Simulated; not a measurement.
# Ge2Cd2Ba, a composed functional: a self-consistent calculation at fixed positions

Program: an electronic-structure code (development build), plane waves with its own PAW datasets. The cell is strained, with displaced atoms. It was generated, and needn't be a real material.

## Input

Lengths are in Å, energies in eV and positions fractional. Keys for the starting density, mixing and convergence are left out.

```yaml
crystal:
  lattice:
    - [0.005231, 4.686099, -0.031844]
    - [4.746394, 0.005231, 0.008396]
    - [2.365546, 2.384601, -5.81334]
  atoms:
    - { symbol: Ge, position: [0.402773, 0.403435, 0.173922] }
    - { symbol: Ge, position: [0.610946, 0.619224, 0.755557] }
    - { symbol: Cd, position: [0.762552, 0.290942, 0.489938] }
    - { symbol: Cd, position: [0.277954, 0.810762, 0.427485] }
    - { symbol: Ba, position: [0.982082, 0.005562, 0.032626] }
kpoints:
  mp_grid: { grid: [3, 3, 2], shift: [0, 0, 0] }
magnetization:
  spin_polarized: false
scf:
  occupations: { method: fermi_dirac, width: 0.0495 }
hamiltonian:
  pseudopotentials: { kind: paw }
  xc:
    exchange: pbe
    correlation: pbe
    exx: [{ coeff: 0.315, omega: 0.841 }, { coeff: 0.073 }]
basis:
  ecutwfc: 420
```

## Result

The hybrid ran on the mesh above. Its free energy and density were then corrected to a 4×4×3 mesh, by adding the change that a PBE run showed between the two meshes.

- Free energy: -31065.1098 eV per cell, -6213.0220 eV per atom (its zero depends on the PAW datasets)
- Valence electrons: 78
- k-points at the start of the run: 10
- Spin: not polarised

Electrons near each atom are the smooth valence density's integral over a sphere (radii in Å: Ge 1.40, Cd 1.40, Ba 1.40). The spheres may overlap, only waves up to 11 Å⁻¹ are summed, and the values aren't ionic charges.

| Atom | Electrons |
|---|---|
| Ge 1 | 12.97 |
| Ge 2 | 12.88 |
| Cd 3 | 18.74 |
| Cd 4 | 18.78 |
| Ba 5 | 7.39 |

Long-wave Fourier components of the smooth valence density, as its integral over the cell times exp(-iG·r), in electrons:

| h k l | d, Å | Re | Im |
|---|---|---|---|
| 0 0 1 | 5.801 | -20.4 | -9.01 |
| 0 1 0 | 4.399 | -10.3 | 0.46 |
| 0 1 1 | 4.388 | -8.48 | -4.42 |
| 1 0 1 | 4.365 | -17.0 | -4.40 |
| 1 0 0 | 4.325 | -14.2 | 1.63 |
| 1 1 1 | 3.338 | -3.88 | 7.02 |
| 1 -1 0 | 3.331 | -3.86 | -4.34 |
| 0 1 -1 | 3.003 | 5.25 | 2.05 |
| 1 0 2 | 3.003 | 18.7 | 5.48 |
| 0 1 2 | 2.993 | 1.24 | -0.57 |
| 1 0 -1 | 2.963 | 16.4 | -3.38 |
| 1 -1 1 | 2.904 | 30.6 | 12.1 |
| 1 1 2 | 2.902 | 33.1 | 2.45 |
| 0 0 2 | 2.901 | 8.95 | 3.62 |

This state isn't known to be the ground state.
